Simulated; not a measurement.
# Ni2BNb2, PBE: a self-consistent calculation at fixed positions

Program: an electronic-structure code (development build), plane waves with its own PAW datasets. The cell is a crystal's, with a point defect. It was generated, and needn't be a real material.

## Input

Lengths are in Å, energies in eV and positions fractional. Keys for the starting density, mixing and convergence are left out.

```yaml
crystal:
  lattice:
    - [3.280894, 0.000672, 0.017716]
    - [1.639065, -6.483381, 0.058292]
    - [-0.016887, 0.022898, -3.033945]
  atoms:
    - { symbol: Ni, position: [0.309473, 0.411353, 0.748049] }
    - { symbol: Ni, position: [0.702828, 0.593355, 0.240759] }
    - { symbol: B, position: [0.464283, 0.07851, 0.750023] }
    - { symbol: Nb, position: [0.094928, 0.800445, 0.756139] }
    - { symbol: Nb, position: [0.910165, 0.190717, 0.260739] }
kpoints:
  mp_grid: { grid: [6, 3, 6], shift: [0.5, 0.0, 0.5] }
magnetization:
  spin_polarized: false
scf:
  occupations: { method: fermi_dirac, width: 0.0825 }
  lower_state_search: "off"
hamiltonian:
  pseudopotentials: { kind: paw }
  xc: pbe
basis:
  ecutwfc: 420
```

## Result

- Free energy: -20940.3777 eV per cell, -4188.0755 eV per atom (its zero depends on the PAW datasets)
- Energy extrapolated to zero smearing: -20940.3256 eV per cell
- Valence electrons: 65
- k-points at the start of the run: 54
- Spin: not polarised

Electrons near each atom are the smooth valence density's integral over a sphere (radii in Å: Ni 1.38, B 1.15, Nb 1.40). The spheres may overlap, only waves up to 11 Å⁻¹ are summed, and the values aren't ionic charges.

| Atom | Electrons |
|---|---|
| Ni 1 | 18.06 |
| Ni 2 | 17.95 |
| B 3 | 3.00 |
| Nb 4 | 11.49 |
| Nb 5 | 11.62 |

Long-wave Fourier components of the smooth valence density, as its integral over the cell times exp(-iG·r), in electrons:

| h k l | d, Å | Re | Im |
|---|---|---|---|
| 0 1 0 | 6.483 | -18.5 | -0.58 |
| 0 2 0 | 3.242 | 1.24 | -2.31 |
| 1 0 0 | 3.181 | 1.34 | -0.17 |
| 1 1 0 | 3.180 | 3.46 | 0.89 |
| 0 0 1 | 3.034 | 0.42 | 1.48 |
| 0 1 -1 | 2.764 | -3.75 | 0.58 |
| 0 1 1 | 2.732 | 2.67 | 1.64 |
| 1 -1 0 | 2.614 | 16.4 | -1.05 |
| 1 2 0 | 2.612 | 14.1 | -0.65 |
| 0 2 -1 | 2.232 | 26.0 | -1.15 |
| 1 1 -1 | 2.211 | 27.1 | -0.96 |
| 1 0 -1 | 2.203 | -26.5 | 2.03 |
| 0 2 1 | 2.198 | -25.1 | 0.27 |
| 1 0 1 | 2.188 | 25.8 | -0.99 |

This state isn't known to be the ground state.
